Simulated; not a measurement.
# Ge, r2SCAN: a self-consistent calculation at fixed positions

Program: an electronic-structure code (development build), plane waves with its own PAW datasets. The cell is a known structure type with other elements put in, then strained and with its atoms displaced. It was generated, and needn't be a real material.

## Input

Lengths are in Å, energies in eV and positions fractional. Keys for the starting density, mixing and convergence are left out.

```yaml
crystal:
  lattice:
    - [5.524344, 0.033862, -0.005521]
    - [-2.675922, 4.915804, -0.043753]
    - [-0.003795, -0.052292, 5.541644]
  atoms:
    - { symbol: Ge, position: [0.343707, 0.195164, 0.762851] }
kpoints:
  mp_grid: { grid: [4, 4, 3], shift: [0.0, 0.5, 0.5] }
magnetization:
  spin_polarized: false
scf:
  occupations: { method: gaussian, width: 0.145 }
  lower_state_search: "off"
hamiltonian:
  pseudopotentials: { kind: paw }
  xc: r2scan
basis:
  ecutwfc: 500
```

## Result

- Free energy: -4298.4454 eV per cell, -4298.4454 eV per atom (its zero depends on the PAW datasets)
- Energy extrapolated to zero smearing: -4298.4193 eV per cell
- Valence electrons: 14
- k-points at the start of the run: 24
- Spin: not polarised

Electrons near each atom are the smooth valence density's integral over a sphere (radii in Å: Ge 1.40). The spheres may overlap, only waves up to 11 Å⁻¹ are summed, and the values aren't ionic charges.

| Atom | Electrons |
|---|---|
| Ge 1 | 12.24 |

Long-wave Fourier components of the smooth valence density, as its integral over the cell times exp(-iG·r), in electrons:

| h k l | d, Å | Re | Im |
|---|---|---|---|
| 0 0 1 | 5.541 | 0.98 | 12.1 |
| 0 1 0 | 4.931 | 3.95 | -11.0 |
| 1 0 0 | 4.868 | -6.48 | -9.70 |
| 1 -1 0 | 4.771 | 6.89 | -9.30 |
| 0 1 -1 | 3.719 | -9.63 | -4.36 |
| 1 0 -1 | 3.676 | -9.21 | 5.13 |
| 0 1 1 | 3.650 | 10.1 | 2.74 |
| 1 0 1 | 3.638 | 8.23 | -6.51 |
| 1 -1 1 | 3.630 | 8.89 | 5.53 |
| 1 -1 -1 | 3.601 | -7.86 | -6.86 |
| 1 1 0 | 2.855 | -9.03 | 2.25 |
| 1 -2 0 | 2.796 | 8.79 | 2.65 |
| 0 0 2 | 2.771 | -9.07 | 1.48 |
| 2 -1 0 | 2.761 | -9.13 | -0.45 |

This state isn't known to be the ground state.
